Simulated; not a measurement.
# Ni5Zr, r2SCAN: a self-consistent calculation at fixed positions

Program: an electronic-structure code (development build), plane waves with its own PAW datasets. The cell is a known structure type with other elements put in, then strained and with its atoms displaced. It was generated, and needn't be a real material.

## Input

Lengths are in Å, energies in eV and positions fractional. Keys for the starting density, mixing and convergence are left out.

```yaml
crystal:
  lattice:
    - [4.78195, 0.015472, -0.01661]
    - [-2.377576, 4.160162, 0.051828]
    - [-0.013461, 0.040727, 3.891175]
  atoms:
    - { symbol: Ni, position: [0.504007, 0.000749, 0.485026] }
    - { symbol: Ni, position: [0.498056, 0.489765, 0.527283] }
    - { symbol: Ni, position: [0.005878, 0.496126, 0.482538] }
    - { symbol: Ni, position: [0.332339, 0.662941, 0.006156] }
    - { symbol: Ni, position: [0.670054, 0.34128, 0.99783] }
    - { symbol: Zr, position: [0.980067, 0.978574, 0.019016] }
kpoints:
  mp_grid: { grid: [4, 4, 5], shift: [0.0, 0.5, 0.0] }
magnetization:
  spin_polarized: false
scf:
  occupations: { method: fermi_dirac, width: 0.093 }
  lower_state_search: "off"
hamiltonian:
  pseudopotentials: { kind: paw }
  xc: r2scan
basis:
  ecutwfc: 500
```

## Result

- Free energy: -33422.8687 eV per cell, -5570.4781 eV per atom (its zero depends on the PAW datasets)
- Energy extrapolated to zero smearing: -33422.7612 eV per cell
- Valence electrons: 102
- k-points at the start of the run: 40
- Spin: not polarised

Electrons near each atom are the smooth valence density's integral over a sphere (radii in Å: Ni 1.38, Zr 1.40). The spheres may overlap, only waves up to 11 Å⁻¹ are summed, and the values aren't ionic charges.

| Atom | Electrons |
|---|---|
| Ni 1 | 17.95 |
| Ni 2 | 18.02 |
| Ni 3 | 17.99 |
| Ni 4 | 18.01 |
| Ni 5 | 18.04 |
| Zr 6 | 9.89 |

Long-wave Fourier components of the smooth valence density, as its integral over the cell times exp(-iG·r), in electrons:

| h k l | d, Å | Re | Im |
|---|---|---|---|
| 0 1 0 | 4.167 | -24.0 | -0.14 |
| 1 0 0 | 4.159 | -22.6 | 0.76 |
| 1 -1 0 | 4.136 | -22.3 | 0.30 |
| 0 0 1 | 3.890 | -7.20 | -1.79 |
| 0 1 1 | 2.874 | 5.16 | -0.40 |
| 1 -1 -1 | 2.857 | 5.20 | -5.02 |
| 1 0 1 | 2.848 | 5.03 | -1.85 |
| 1 0 -1 | 2.835 | 6.03 | 4.06 |
| 0 1 -1 | 2.814 | 3.45 | 4.65 |
| 1 -1 1 | 2.811 | 6.75 | 3.93 |
| 1 1 0 | 2.409 | 16.0 | 2.02 |
| 1 -2 0 | 2.395 | 16.1 | 0.41 |
| 2 -1 0 | 2.391 | 16.2 | 1.55 |
| 0 2 0 | 2.084 | 26.1 | 2.94 |

This state isn't known to be the ground state.
